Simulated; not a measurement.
# Cs2Y2Cd2Se6, r2SCAN: a self-consistent calculation at fixed positions

Program: an electronic-structure code (development build), plane waves with its own PAW datasets. The cell is a slab in vacuum. It was generated, and needn't be a real material.

## Input

Lengths are in Å, energies in eV and positions fractional. Keys for the starting density, mixing and convergence are left out.

```yaml
crystal:
  lattice:
    - [7.683751, 0.0, 0.0]
    - [1.103148, -4.230342, 0.0]
    - [0.0, 0.0, 19.851494]
  atoms:
    - { symbol: Cs, position: [0.536516, 0.737713, 0.331525] }
    - { symbol: Cs, position: [0.483692, 0.246797, 0.062301] }
    - { symbol: "Y", position: [0.0359, 0.991319, 0.466948] }
    - { symbol: "Y", position: [0.024345, 0.968805, 0.189889] }
    - { symbol: Cd, position: [0.105774, 0.470014, 0.329992] }
    - { symbol: Cd, position: [0.910734, 0.55426, 0.064193] }
    - { symbol: Se, position: [0.273897, 0.357411, 0.446826] }
    - { symbol: Se, position: [0.763953, 0.619651, 0.162274] }
    - { symbol: Se, position: [0.810426, 0.588403, 0.493669] }
    - { symbol: Se, position: [0.247571, 0.382718, 0.224382] }
    - { symbol: Se, position: [0.901564, 0.031664, 0.329395] }
    - { symbol: Se, position: [0.114906, 0.91299, 0.057647] }
kpoints:
  mp_grid: { grid: [3, 4, 1], shift: [0.0, 0.5, 0.0] }
magnetization:
  spin_polarized: false
scf:
  occupations: { method: fermi_dirac, width: 0.0155 }
  lower_state_search: "off"
hamiltonian:
  pseudopotentials: { kind: paw }
  xc: r2scan
basis:
  ecutwfc: 500
```

## Result

- Free energy: -68511.1468 eV per cell, -5709.2622 eV per atom (its zero depends on the PAW datasets)
- Energy extrapolated to zero smearing: -68511.1425 eV per cell
- Valence electrons: 176
- k-points at the start of the run: 6
- Spin: not polarised

Electrons near each atom are the smooth valence density's integral over a sphere (radii in Å: Cs 1.40, Y 1.40, Cd 1.40, Se 1.40). The spheres may overlap, only waves up to 11 Å⁻¹ are summed, and the values aren't ionic charges.

| Atom | Electrons |
|---|---|
| Cs 1 | 6.71 |
| Cs 2 | 6.69 |
| Y 3 | 8.76 |
| Y 4 | 8.81 |
| Cd 5 | 18.95 |
| Cd 6 | 18.99 |
| Se 7 | 15.10 |
| Se 8 | 15.31 |
| Se 9 | 15.02 |
| Se 10 | 15.28 |
| Se 11 | 15.17 |
| Se 12 | 15.16 |

Long-wave Fourier components of the smooth valence density, as its integral over the cell times exp(-iG·r), in electrons:

| h k l | d, Å | Re | Im |
|---|---|---|---|
| 0 0 1 | 19.852 | -7.03 | -103 |
| 0 0 2 | 9.926 | 15.5 | -4.51 |
| 1 0 0 | 7.435 | 62.6 | -6.18 |
| 1 0 1 | 6.963 | -8.00 | -29.3 |
| 1 0 -1 | 6.963 | 9.91 | 41.9 |
| 0 0 3 | 6.617 | -4.11 | -37.8 |
| 1 0 2 | 5.951 | 24.8 | 6.48 |
| 1 0 -2 | 5.951 | -9.26 | 9.83 |
| 0 0 4 | 4.963 | 10.9 | -20.5 |
| 1 0 3 | 4.943 | 10.8 | -28.6 |
| 1 0 -3 | 4.943 | 5.52 | 3.06 |
| 0 1 0 | 4.230 | -31.8 | 5.17 |
| 1 1 0 | 4.155 | -30.5 | 8.67 |
| 0 1 1 | 4.137 | 5.67 | 30.8 |

This state isn't known to be the ground state.
